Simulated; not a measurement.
# O3PbTi, PBEsol with spin-orbit coupling: a self-consistent calculation at fixed positions

Program: an electronic-structure code (development build), plane waves with its own PAW datasets. The cell is strained, with displaced atoms. It was generated, and needn't be a real material.

## Input

Lengths are in Å, energies in eV and positions fractional. Keys for the starting density, mixing and convergence are left out.

```yaml
crystal:
  lattice:
    - [3.99541736, -0.00354784, 0.00945597]
    - [-0.00354784, 3.98315419, -0.00303034]
    - [0.01001525, -0.00320958, 4.22085651]
  atoms:
    - { symbol: O, position: [0.50294861, 0.00736825, 0.66063903] }
    - { symbol: O, position: [0.981521, 0.46466165, 0.61499518] }
    - { symbol: O, position: [0.49665189, 0.49688339, 0.1308619] }
    - { symbol: Pb, position: [0.98961303, 0.97600328, 0.03073575] }
    - { symbol: Ti, position: [0.50695365, 0.46152789, 0.54811721] }
kpoints:
  mp_grid: { grid: [5, 5, 4], shift: [0.5, 0.0, 0.5] }
magnetization:
  noncollinear: true
  spin_orbit: true
scf:
  occupations: { method: cold, width: 0.0791 }
hamiltonian:
  pseudopotentials: { kind: paw_fr }
  xc: pbesol
basis:
  ecutwfc: 420
```

## Result

- Free energy: -15952.8062 eV per cell, -3190.5612 eV per atom (its zero depends on the PAW datasets)
- Energy extrapolated to zero smearing: -15952.8062 eV per cell
- Valence electrons: 44
- k-points at the start of the run: 50
- Spin: spinor wavefunctions, with every site's spin moment under 0.01 μB

Electrons near each atom are the smooth valence density's integral over a sphere (radii in Å: O 0.95, Pb 1.40, Ti 1.40). The spheres may overlap, only waves up to 11 Å⁻¹ are summed, and the values aren't ionic charges.

| Atom | Electrons |
|---|---|
| O 1 | 5.65 |
| O 2 | 5.64 |
| O 3 | 5.65 |
| Pb 4 | 11.79 |
| Ti 5 | 11.97 |

Long-wave Fourier components of the smooth valence density, as the integral over the cell of the density times exp(-iG·r), in electrons:

| h k l | d, Å | Re | Im |
|---|---|---|---|
| 0 0 1 | 4.221 | -2.08 | 4.78 |
| 1 0 0 | 3.995 | -4.37 | 1.59 |
| 0 1 0 | 3.983 | -4.07 | -2.15 |
| 1 0 1 | 2.909 | 9.31 | -1.41 |
| 0 1 -1 | 2.899 | 9.86 | 2.72 |
| 1 0 -1 | 2.895 | 10.2 | 0.73 |
| 0 1 1 | 2.895 | 12.8 | 4.15 |
| 1 -1 0 | 2.823 | 9.20 | -2.23 |
| 1 1 0 | 2.818 | 9.42 | 1.86 |
| 1 -1 1 | 2.352 | 7.55 | -6.79 |
| 1 1 1 | 2.346 | 7.50 | -6.50 |
| 1 -1 -1 | 2.342 | 7.00 | 8.50 |
| 1 1 -1 | 2.341 | 6.29 | 8.40 |
| 0 0 2 | 2.110 | 7.27 | -14.0 |

This state isn't known to be the ground state.
